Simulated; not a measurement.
# Au2Cl6K2, PBE: a self-consistent calculation at fixed positions

Program: an electronic-structure code (development build), plane waves with its own PAW datasets. The cell is a known structure type with other elements put in, then strained and with its atoms displaced. It was generated, and needn't be a real material.

## Input

Lengths are in Å, energies in eV and positions fractional. Keys for the starting density, mixing and convergence are left out.

```yaml
crystal:
  lattice:
    - [0.006313, 7.359989, 0.006926]
    - [7.361908, 0.006313, 0.009395]
    - [3.677265, 3.678104, -5.364753]
  atoms:
    - { symbol: Au, position: [0.992393, 0.995658, 0.002014] }
    - { symbol: Au, position: [0.49921, 0.49971, 0.990766] }
    - { symbol: Cl, position: [0.22669, 0.226967, 0.994479] }
    - { symbol: Cl, position: [0.223093, 0.781074, 0.004368] }
    - { symbol: Cl, position: [0.779019, 0.772988, 0.998333] }
    - { symbol: Cl, position: [0.782153, 0.225544, 0.993307] }
    - { symbol: Cl, position: [0.714718, 0.716529, 0.573433] }
    - { symbol: Cl, position: [0.287316, 0.291118, 0.416635] }
    - { symbol: K, position: [0.746511, 0.245503, 0.499452] }
    - { symbol: K, position: [0.249204, 0.752104, 0.497859] }
kpoints:
  mp_grid: { grid: [3, 3, 4], shift: [0.0, 0.0, 0.5] }
magnetization:
  spin_polarized: false
scf:
  occupations: { method: fermi_dirac }
  lower_state_search: "off"
hamiltonian:
  pseudopotentials: { kind: paw }
  xc: pbe
total_charge: -1
basis:
  ecutwfc: 420
```

## Result

- Free energy: -35855.8635 eV per cell, -3585.5864 eV per atom (its zero depends on the PAW datasets)
- Energy extrapolated to zero smearing: -35855.8253 eV per cell
- Valence electrons: 99
- k-points at the start of the run: 18
- Spin: not polarised

Electrons near each atom are the smooth valence density's integral over a sphere (radii in Å: Au 1.40, Cl 1.28, K 1.40). The spheres may overlap, only waves up to 11 Å⁻¹ are summed, and the values aren't ionic charges.

| Atom | Electrons |
|---|---|
| Au 1 | 18.13 |
| Au 2 | 17.98 |
| Cl 3 | 6.28 |
| Cl 4 | 6.30 |
| Cl 5 | 6.32 |
| Cl 6 | 6.32 |
| Cl 7 | 6.33 |
| Cl 8 | 6.30 |
| K 9 | 7.77 |
| K 10 | 7.77 |

Long-wave Fourier components of the smooth valence density, as its integral over the cell times exp(-iG·r), in electrons:

| h k l | d, Å | Re | Im |
|---|---|---|---|
| 0 1 0 | 6.080 | 1.27 | 0.44 |
| 1 0 0 | 6.078 | 1.26 | 0.64 |
| 1 0 1 | 6.067 | 0.78 | -0.55 |
| 0 1 1 | 6.066 | 1.04 | -0.76 |
| 0 0 1 | 5.373 | 31.0 | 0.64 |
| 1 1 1 | 5.209 | 29.7 | 1.22 |
| 1 -1 0 | 5.200 | 29.9 | 0.24 |
| 1 1 0 | 3.746 | 31.4 | 1.44 |
| 1 -1 1 | 3.738 | 31.6 | 0.67 |
| 1 -1 -1 | 3.736 | 31.8 | -0.57 |
| 1 1 2 | 3.734 | 31.6 | 2.12 |
| 0 2 1 | 3.681 | 30.8 | 1.62 |
| 2 0 1 | 3.680 | 30.7 | 2.96 |
| 0 1 -1 | 3.224 | 6.86 | 0.86 |

This state isn't known to be the ground state.
